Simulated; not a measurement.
# Mn2O6Y2, PBE +U: a self-consistent calculation at fixed positions

Program: an electronic-structure code (development build), plane waves with its own PAW datasets. The cell is a known structure type with other elements put in, at an estimated volume. It was generated, and needn't be a real material.

## Input

Lengths are in Å, energies in eV and positions fractional. Keys for the starting density, mixing and convergence are left out.

```yaml
crystal:
  lattice:
    - [4.04154812, 0.0, 0.0]
    - [0.0, 4.04154812, 0.0]
    - [0.0, 0.0, 8.08309624]
  atoms:
    - { symbol: Mn, position: [0.0, 0.0, 0.0], spin: 4.5 }
    - { symbol: Mn, position: [0.0, 0.0, 0.5], spin: 4.5 }
    - { symbol: O, position: [0.5, 0.0, 0.0] }
    - { symbol: O, position: [0.5, 0.0, 0.5] }
    - { symbol: O, position: [0.0, 0.5, 0.0] }
    - { symbol: O, position: [0.0, 0.5, 0.5] }
    - { symbol: O, position: [0.0, 0.0, 0.25] }
    - { symbol: O, position: [0.0, 0.0, 0.75] }
    - { symbol: "Y", position: [0.5, 0.5, 0.25] }
    - { symbol: "Y", position: [0.5, 0.5, 0.75] }
kpoints:
  mp_grid: { grid: [5, 5, 3], shift: [0.0, 0.0, 0.0] }
magnetization:
  spin_polarized: true
scf:
  occupations: { method: fermi_dirac }
hamiltonian:
  pseudopotentials: { kind: paw }
  xc: pbe
  hubbard:
    sites: [{ species: Mn, l: d, u_eff: 3.31 }]
    projectors: all-electron-ortho-atomic
basis:
  ecutwfc: 420
```

## Result

- Free energy: -18904.0963 eV per cell, -1890.4096 eV per atom (its zero depends on the PAW datasets)
- Energy extrapolated to zero smearing: -18904.0753 eV per cell
- Valence electrons: 88
- k-points at the start of the run: 12
- Spin: collinear
- Total spin moment of the cell: about 8.0 μB

Electrons near each atom are the smooth valence density's integral over a sphere (radii in Å: Mn 1.40, O 0.95, Y 1.40). The spheres may overlap, only waves up to 11 Å⁻¹ are summed, and the values aren't ionic charges. The spin moments are the program's own, from other spheres that don't overlap.

| Atom | Electrons | Spin moment, μB |
|---|---|---|
| Mn 1 | 14.85 | 3.55 |
| Mn 2 | 14.85 | 3.55 |
| O 3 | 5.63 | -0.04 |
| O 4 | 5.63 | -0.04 |
| O 5 | 5.63 | -0.04 |
| O 6 | 5.63 | -0.04 |
| O 7 | 5.63 | -0.03 |
| O 8 | 5.63 | -0.03 |
| Y 9 | 8.46 | 0.02 |
| Y 10 | 8.46 | 0.02 |

Long-wave Fourier components of the smooth valence density, as the integral over the cell of the density times exp(-iG·r), in electrons:

| h k l | d, Å | Re | Im |
|---|---|---|---|
| 0 0 2 | 4.042 | 20.6 | 0.00 |
| 0 1 0 | 4.042 | 20.6 | 0.00 |
| 1 0 0 | 4.042 | 20.6 | 0.00 |
| 0 1 2 | 2.858 | 20.8 | 0.00 |
| 0 1 -2 | 2.858 | 20.8 | 0.00 |
| 1 0 2 | 2.858 | 20.8 | 0.00 |
| 1 0 -2 | 2.858 | 20.8 | 0.00 |
| 1 1 0 | 2.858 | 20.8 | 0.00 |
| 1 -1 0 | 2.858 | 20.8 | 0.00 |
| 1 1 2 | 2.333 | -12.1 | 0.00 |
| 1 1 -2 | 2.333 | -12.1 | 0.00 |
| 1 -1 2 | 2.333 | -12.1 | 0.00 |
| 1 -1 -2 | 2.333 | -12.1 | 0.00 |
| 0 0 4 | 2.021 | 39.2 | 0.00 |

This state isn't known to be the ground state.
